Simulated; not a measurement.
# Hf2FeO4, LDA +U with spin-orbit coupling: a self-consistent calculation at fixed positions

Program: an electronic-structure code (development build), plane waves with its own PAW datasets. The cell is a known structure type with other elements put in, at an estimated volume. It was generated, and needn't be a real material.

## Input

Lengths are in Å, energies in eV and positions fractional. Keys for the starting density, mixing and convergence are left out.

```yaml
crystal:
  lattice:
    - [0.0, 3.551195, 0.0]
    - [3.551195, 0.0, 0.0]
    - [1.775597, 1.775597, -5.760177]
  atoms:
    - { symbol: Hf, position: [0.355, 0.355, 0.29] }
    - { symbol: Hf, position: [0.645, 0.645, 0.71] }
    - { symbol: Fe, position: [0.0, 0.0, 0.0], spin: 4, spin_axis: [0.28257, 0.28257, -0.91668] }
    - { symbol: O, position: [0.5, 0.0, 0.0] }
    - { symbol: O, position: [0.0, 0.5, 0.0] }
    - { symbol: O, position: [0.152, 0.152, 0.696] }
    - { symbol: O, position: [0.848, 0.848, 0.304] }
kpoints:
  mp_grid: { grid: [5, 5, 3], shift: [0.0, 0.0, 0.5] }
magnetization:
  noncollinear: true
  spin_orbit: true
scf:
  occupations: { method: fermi_dirac }
hamiltonian:
  pseudopotentials: { kind: paw_fr }
  xc: lda
  hubbard:
    projectors: all-electron-ortho-atomic
    sites: [{ species: Fe, l: d, u_eff: 3.35 }]
basis:
  ecutwfc: 420
```

## Result

- Free energy: -37629.8851 eV per cell, -5375.6979 eV per atom (its zero depends on the PAW datasets)
- Energy extrapolated to zero smearing: -37629.8130 eV per cell
- Valence electrons: 92
- k-points at the start of the run: 24
- Spin: spinor wavefunctions, with every site's spin moment under 0.01 μB

Electrons near each atom are the smooth valence density's integral over a sphere (radii in Å: Hf 1.40, Fe 1.40, O 0.95). The spheres may overlap, only waves up to 11 Å⁻¹ are summed, and the values aren't ionic charges.

| Atom | Electrons |
|---|---|
| Hf 1 | 23.82 |
| Hf 2 | 23.82 |
| Fe 3 | 19.31 |
| O 4 | 5.87 |
| O 5 | 5.87 |
| O 6 | 5.72 |
| O 7 | 5.72 |

Eigenvalues of the Hubbard occupation matrices (spin and orbital together):

- Fe 3 3d: 0.28 0.28 0.29 0.29 0.90 0.90 0.90 0.90 0.95 0.95

Long-wave Fourier components of the smooth valence density, as its integral over the cell times exp(-iG·r), in electrons:

| h k l | d, Å | Re | Im |
|---|---|---|---|
| 0 0 1 | 5.760 | 10.5 | 0.00 |
| 0 1 0 | 3.394 | -5.17 | 0.00 |
| 1 0 0 | 3.394 | -5.17 | 0.00 |
| 0 1 1 | 3.394 | -5.17 | 0.00 |
| 1 0 1 | 3.394 | -5.17 | 0.00 |
| 0 0 2 | 2.880 | -16.4 | 0.00 |
| 0 1 -1 | 2.607 | 31.6 | 0.00 |
| 1 0 -1 | 2.607 | 31.6 | 0.00 |
| 0 1 2 | 2.607 | 31.6 | 0.00 |
| 1 0 2 | 2.607 | 31.6 | 0.00 |
| 1 -1 0 | 2.511 | 40.5 | 0.00 |
| 1 1 1 | 2.511 | 40.5 | 0.00 |
| 1 1 0 | 2.302 | -6.90 | 0.00 |
| 1 -1 1 | 2.302 | -6.89 | 0.00 |

This state isn't known to be the ground state.
